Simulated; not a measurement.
# Sn2Fe2, PBEsol: a self-consistent calculation at fixed positions

Program: an electronic-structure code (development build), plane waves with its own PAW datasets. The cell is a known structure type with other elements put in, at an estimated volume. It was generated, and needn't be a real material.

## Input

Lengths are in Å, energies in eV and positions fractional. Keys for the starting density, mixing and convergence are left out.

```yaml
crystal:
  lattice:
    - [3.14034996, 0.0, 3.14034996]
    - [0.0, 3.14034996, 0.0]
    - [3.14034996, 0.0, -3.14034996]
  atoms:
    - { symbol: Sn, position: [0.0, 0.5, 0.5] }
    - { symbol: Sn, position: [0.5, 0.5, 0.0] }
    - { symbol: Fe, position: [0.0, 0.0, 0.0], spin: 4, spin_axis: [0.97631, -0.18718, -0.10857] }
    - { symbol: Fe, position: [0.5, 0.0, 0.5], spin: 4, spin_axis: [0.08838, -0.93069, 0.35496] }
kpoints:
  mp_grid: { grid: [4, 6, 4], shift: [0.5, 0.5, 0.5] }
magnetization:
  noncollinear: true
  spin_orbit: false
scf:
  occupations: { method: fermi_dirac }
hamiltonian:
  pseudopotentials: { kind: paw }
  xc: pbesol
basis:
  ecutwfc: 420
```

## Result

- Free energy: -20796.4056 eV per cell, -5199.1014 eV per atom (its zero depends on the PAW datasets)
- Energy extrapolated to zero smearing: -20796.3587 eV per cell
- Valence electrons: 60
- k-points at the start of the run: 9
- Spin: spinor wavefunctions
- Total spin moment of the cell: about (0.0, 0.0, 0.0) μB

Electrons near each atom are the smooth valence density's integral over a sphere (radii in Å: Sn 1.40, Fe 1.40). The spheres may overlap, only waves up to 11 Å⁻¹ are summed, and the values aren't ionic charges. The spin moments are the program's own, under a smooth weight round each atom that overlaps its neighbours', so an atom can show some of a neighbour's spin and they needn't add up to the total.

| Atom | Electrons | Spin moment (x, y, z), μB |
|---|---|---|
| Sn 1 | 12.50 | 0.00, 0.00, 0.00 |
| Sn 2 | 12.50 | 0.00, 0.00, 0.00 |
| Fe 3 | 15.79 | 0.84, 0.70, -0.44 |
| Fe 4 | 15.79 | -0.84, -0.70, 0.44 |

Long-wave Fourier components of the smooth valence density, as the integral over the cell of the density times exp(-iG·r), in electrons:

| h k l | d, Å | Re | Im |
|---|---|---|---|
| 0 1 0 | 3.140 | 6.63 | 0.00 |
| 1 0 1 | 3.140 | 6.62 | 0.00 |
| 1 0 -1 | 3.140 | 6.62 | 0.00 |
| 0 0 2 | 2.221 | 30.4 | 0.00 |
| 1 1 1 | 2.221 | 30.4 | 0.00 |
| 1 1 -1 | 2.221 | 30.4 | 0.00 |
| 1 -1 1 | 2.221 | 30.4 | 0.00 |
| 1 -1 -1 | 2.221 | 30.4 | 0.00 |
| 2 0 0 | 2.221 | 30.4 | 0.00 |
| 0 1 2 | 1.813 | 6.11 | 0.00 |
| 0 1 -2 | 1.813 | 6.11 | 0.00 |
| 2 1 0 | 1.813 | 6.11 | 0.00 |
| 2 -1 0 | 1.813 | 6.11 | 0.00 |
| 0 2 0 | 1.570 | 19.8 | 0.00 |

This state isn't known to be the ground state.
